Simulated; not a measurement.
# C4Y2B4, r2SCAN: a self-consistent calculation at fixed positions

Program: an electronic-structure code (development build), plane waves with its own PAW datasets. The cell is a known structure type with other elements put in, at an estimated volume. It was generated, and needn't be a real material.

## Input

Lengths are in Å, energies in eV and positions fractional. Keys for the starting density, mixing and convergence are left out.

```yaml
crystal:
  lattice:
    - [3.687909, 0.0, 0.0]
    - [0.0, 3.687909, 0.0]
    - [0.0, 0.0, 7.646106]
  atoms:
    - { symbol: C, position: [0.173, 0.5, 0.25] }
    - { symbol: C, position: [0.5, 0.827, 0.75] }
    - { symbol: C, position: [0.827, 0.5, 0.25] }
    - { symbol: C, position: [0.5, 0.173, 0.75] }
    - { symbol: "Y", position: [0.0, 0.0, 0.0] }
    - { symbol: "Y", position: [0.0, 0.0, 0.5] }
    - { symbol: B, position: [0.5, 0.226, 0.25] }
    - { symbol: B, position: [0.226, 0.5, 0.75] }
    - { symbol: B, position: [0.5, 0.774, 0.25] }
    - { symbol: B, position: [0.774, 0.5, 0.75] }
kpoints:
  mp_grid: { grid: [5, 5, 3], shift: [0.0, 0.0, 0.0] }
magnetization:
  spin_polarized: false
scf:
  occupations: { method: cold, width: 0.2479 }
  lower_state_search: "off"
hamiltonian:
  pseudopotentials: { kind: paw }
  xc: r2scan
basis:
  ecutwfc: 500
```

## Result

- Free energy: -9354.8505 eV per cell, -935.4851 eV per atom (its zero depends on the PAW datasets)
- Energy extrapolated to zero smearing: -9354.8425 eV per cell
- Valence electrons: 50
- k-points at the start of the run: 12
- Spin: not polarised

Electrons near each atom are the smooth valence density's integral over a sphere (radii in Å: C 1.06, Y 1.40, B 1.15). The spheres may overlap, only waves up to 11 Å⁻¹ are summed, and the values aren't ionic charges.

| Atom | Electrons |
|---|---|
| C 1 | 4.80 |
| C 2 | 4.80 |
| C 3 | 4.80 |
| C 4 | 4.80 |
| Y 5 | 8.92 |
| Y 6 | 8.92 |
| B 7 | 3.76 |
| B 8 | 3.76 |
| B 9 | 3.76 |
| B 10 | 3.76 |

Long-wave Fourier components of the smooth valence density, as the integral over the cell of the density times exp(-iG·r), in electrons:

| h k l | d, Å | Re | Im |
|---|---|---|---|
| 0 0 2 | 3.823 | -5.87 | 0.00 |
| 0 1 0 | 3.688 | 6.74 | 0.00 |
| 1 0 0 | 3.688 | 6.74 | 0.00 |
| 0 1 1 | 3.322 | 0.00 | 3.71 |
| 0 1 -1 | 3.322 | 0.00 | -3.71 |
| 1 0 1 | 3.322 | 0.00 | -3.71 |
| 1 0 -1 | 3.322 | 0.00 | 3.71 |
| 0 1 2 | 2.654 | 13.2 | 0.00 |
| 0 1 -2 | 2.654 | 13.2 | 0.00 |
| 1 0 2 | 2.654 | 13.2 | 0.00 |
| 1 0 -2 | 2.654 | 13.2 | 0.00 |
| 1 1 0 | 2.608 | 4.01 | 0.00 |
| 1 -1 0 | 2.608 | 4.01 | 0.00 |
| 1 1 2 | 2.154 | 9.92 | 0.00 |

This state isn't known to be the ground state.
